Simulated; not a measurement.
# Cs2FeF6Na, PBE: a self-consistent calculation at fixed positions

Program: an electronic-structure code (development build), plane waves with its own PAW datasets. The cell is a slab in vacuum. It was generated, and needn't be a real material.

## Input

Lengths are in Å, energies in eV and positions fractional. Keys for the starting density, mixing and convergence are left out.

```yaml
crystal:
  lattice:
    - [10.957791, 0.0, 0.0]
    - [-1.826926, 6.005208, 0.0]
    - [0.0, 0.0, 14.998206]
  atoms:
    - { symbol: Cs, position: [0.855653, 0.466959, 0.140851] }
    - { symbol: Cs, position: [0.594976, 0.856465, 0.068634] }
    - { symbol: Fe, position: [0.957488, 0.034863, 0.014643] }
    - { symbol: F, position: [0.059056, 0.301124, 0.060352] }
    - { symbol: F, position: [0.357624, 0.458918, 0.149416] }
    - { symbol: F, position: [0.356356, 0.986944, 0.156902] }
    - { symbol: F, position: [0.061583, 0.865382, 0.054441] }
    - { symbol: F, position: [0.862114, 0.982284, 0.130526] }
    - { symbol: F, position: [0.574049, 0.346164, 0.082171] }
    - { symbol: Na, position: [0.213283, 0.646003, 0.105299] }
kpoints:
  mp_grid: { grid: [2, 3, 1], shift: [0.5, 0.5, 0.0] }
magnetization:
  spin_polarized: false
scf:
  occupations: { method: fermi_dirac }
  lower_state_search: "off"
hamiltonian:
  pseudopotentials: { kind: paw }
  xc: pbe
basis:
  ecutwfc: 420
```

## Result

- Free energy: -22157.1275 eV per cell, -2215.7127 eV per atom (its zero depends on the PAW datasets)
- Energy extrapolated to zero smearing: -22156.9149 eV per cell
- Valence electrons: 85
- k-points at the start of the run: 3
- Spin: not polarised

Electrons near each atom are the smooth valence density's integral over a sphere (radii in Å: Cs 1.40, Fe 1.40, F 0.96, Na 1.40). The spheres may overlap, only waves up to 11 Å⁻¹ are summed, and the values aren't ionic charges.

| Atom | Electrons |
|---|---|
| Cs 1 | 6.68 |
| Cs 2 | 6.67 |
| Fe 3 | 15.68 |
| F 4 | 6.67 |
| F 5 | 6.51 |
| F 6 | 6.51 |
| F 7 | 6.65 |
| F 8 | 6.63 |
| F 9 | 6.56 |
| Na 10 | 8.20 |

Long-wave Fourier components of the smooth valence density, as the integral over the cell of the density times exp(-iG·r), in electrons:

| h k l | d, Å | Re | Im |
|---|---|---|---|
| 0 0 1 | 14.998 | 67.5 | -42.2 |
| 1 0 0 | 10.483 | 17.1 | -1.51 |
| 1 0 1 | 8.592 | 14.0 | -0.55 |
| 1 0 -1 | 8.592 | 21.5 | 1.33 |
| 0 0 2 | 7.499 | 28.4 | -58.4 |
| 1 0 2 | 6.099 | 14.1 | 0.83 |
| 1 0 -2 | 6.099 | 23.0 | 8.05 |
| 1 -1 0 | 6.021 | 9.33 | 9.36 |
| 0 1 0 | 6.005 | 12.2 | -0.62 |
| 1 -1 1 | 5.588 | 12.1 | 10.8 |
| 1 -1 -1 | 5.588 | 8.94 | 7.70 |
| 0 1 1 | 5.575 | 13.5 | -0.19 |
| 0 1 -1 | 5.575 | 12.0 | -1.48 |
| 2 0 0 | 5.242 | 15.2 | 8.91 |

This state isn't known to be the ground state. Spin polarisation was switched off, and a magnetic state may lie much lower.
